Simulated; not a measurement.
# F6Ru2, a composed functional: a self-consistent calculation at fixed positions

Program: an electronic-structure code (development build), plane waves with its own PAW datasets. The cell is a known structure type with other elements put in, at an estimated volume. It was generated, and needn't be a real material.

## Input

Lengths are in Å, energies in eV and positions fractional. Keys for the starting density, mixing and convergence are left out.

```yaml
crystal:
  lattice:
    - [1.318149, -4.12409, 0.0]
    - [0.0, 2.272697, -3.685168]
    - [5.792447, 4.12409, 0.0]
  atoms:
    - { symbol: F, position: [0.8333, 0.75, 0.75] }
    - { symbol: F, position: [0.25, 0.3333, 0.75] }
    - { symbol: F, position: [0.6667, 0.1667, 0.75] }
    - { symbol: F, position: [0.1667, 0.25, 0.25] }
    - { symbol: F, position: [0.75, 0.6667, 0.25] }
    - { symbol: F, position: [0.3333, 0.8333, 0.25] }
    - { symbol: Ru, position: [0.0, 0.0, 0.0] }
    - { symbol: Ru, position: [0.5, 0.5, 0.5] }
kpoints:
  mp_grid: { grid: [5, 5, 3], shift: [0.0, 0.0, 0.5] }
magnetization:
  spin_polarized: false
scf:
  occupations: { method: fermi_dirac }
  lower_state_search: "off"
hamiltonian:
  pseudopotentials: { kind: paw }
  xc: { exchange: rpw86, correlation: lda }
basis:
  ecutwfc: 420
```

## Result

- Free energy: -16880.2668 eV per cell, -2110.0333 eV per atom (its zero depends on the PAW datasets)
- Energy extrapolated to zero smearing: -16880.0782 eV per cell
- Valence electrons: 74
- k-points at the start of the run: 24
- Spin: not polarised

Electrons near each atom are the smooth valence density's integral over a sphere (radii in Å: F 0.96, Ru 1.40). The spheres may overlap, only waves up to 11 Å⁻¹ are summed, and the values aren't ionic charges.

| Atom | Electrons |
|---|---|
| F 1 | 6.70 |
| F 2 | 6.70 |
| F 3 | 6.70 |
| F 4 | 6.70 |
| F 5 | 6.70 |
| F 6 | 6.70 |
| Ru 7 | 14.62 |
| Ru 8 | 14.62 |

Long-wave Fourier components of the smooth valence density, as its integral over the cell times exp(-iG·r), in electrons:

| h k l | d, Å | Re | Im |
|---|---|---|---|
| 0 1 1 | 3.510 | 29.7 | 0.00 |
| 1 0 -1 | 3.510 | 29.7 | 0.00 |
| 1 -1 0 | 3.510 | 29.7 | 0.00 |
| 0 0 2 | 3.328 | -13.9 | 0.00 |
| 0 1 -1 | 2.998 | 10.9 | 0.00 |
| 1 0 1 | 2.998 | 10.9 | 0.00 |
| 1 -1 -2 | 2.998 | 10.9 | 0.00 |
| 1 1 0 | 2.165 | 2.40 | 0.00 |
| 1 -2 -1 | 2.165 | 2.39 | 0.00 |
| 2 -1 -1 | 2.165 | 2.39 | 0.00 |
| 1 0 -3 | 2.078 | 6.77 | 0.00 |
| 0 1 3 | 2.078 | 6.77 | 0.00 |
| 1 -1 2 | 2.078 | 6.77 | 0.00 |
| 1 1 -1 | 2.059 | 15.3 | 0.00 |

This state isn't known to be the ground state.
